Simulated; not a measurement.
# AgHg2Ti, LDA with spin-orbit coupling: a self-consistent calculation at fixed positions

Program: an electronic-structure code (development build), plane waves with its own PAW datasets. The cell is strained, with displaced atoms. It was generated, and needn't be a real material.

## Input

Lengths are in Å, energies in eV and positions fractional. Keys for the starting density, mixing and convergence are left out.

```yaml
crystal:
  lattice:
    - [4.242685, -0.028174, -0.095159]
    - [-0.028174, 4.104985, 0.057635]
    - [-0.093095, 0.056385, 4.060145]
  atoms:
    - { symbol: Ag, position: [0.917899, 0.994957, 0.943111] }
    - { symbol: Hg, position: [0.980338, 0.504237, 0.487907] }
    - { symbol: Hg, position: [0.492362, 0.981112, 0.408103] }
    - { symbol: Ti, position: [0.564689, 0.536629, 0.03828] }
kpoints:
  mp_grid: { grid: [4, 5, 5], shift: [0.0, 0.0, 0.5] }
magnetization:
  noncollinear: true
  spin_orbit: true
scf:
  occupations: { method: fermi_dirac }
hamiltonian:
  pseudopotentials: { kind: paw_fr }
  xc: lda
basis:
  ecutwfc: 420
```

## Result

- Free energy: -37032.4903 eV per cell, -9258.1226 eV per atom (its zero depends on the PAW datasets)
- Energy extrapolated to zero smearing: -37032.4327 eV per cell
- Valence electrons: 71
- k-points at the start of the run: 51
- Spin: spinor wavefunctions, with every site's spin moment under 0.01 μB

Electrons near each atom are the smooth valence density's integral over a sphere (radii in Å: Ag 1.40, Hg 1.40, Ti 1.40). The spheres may overlap, only waves up to 11 Å⁻¹ are summed, and the values aren't ionic charges.

| Atom | Electrons |
|---|---|
| Ag 1 | 18.36 |
| Hg 2 | 18.87 |
| Hg 3 | 18.92 |
| Ti 4 | 11.16 |

Long-wave Fourier components of the smooth valence density, as its integral over the cell times exp(-iG·r), in electrons:

| h k l | d, Å | Re | Im |
|---|---|---|---|
| 1 0 0 | 4.239 | 4.85 | 12.4 |
| 0 1 0 | 4.104 | 6.25 | 4.76 |
| 0 0 1 | 4.056 | -5.27 | -6.39 |
| 1 0 -1 | 2.999 | 3.57 | -3.68 |
| 1 -1 0 | 2.967 | -6.40 | 3.56 |
| 1 1 0 | 2.930 | -7.95 | -1.06 |
| 0 1 1 | 2.925 | 7.96 | 0.74 |
| 1 0 1 | 2.867 | 0.21 | 18.3 |
| 0 1 -1 | 2.846 | 5.71 | 0.09 |
| 1 -1 -1 | 2.456 | 34.8 | -3.67 |
| 1 1 -1 | 2.388 | 34.4 | -4.05 |
| 1 1 1 | 2.362 | 26.7 | 11.8 |
| 1 -1 1 | 2.338 | 29.7 | 12.0 |
| 2 0 0 | 2.120 | 24.6 | 6.76 |

This state isn't known to be the ground state.
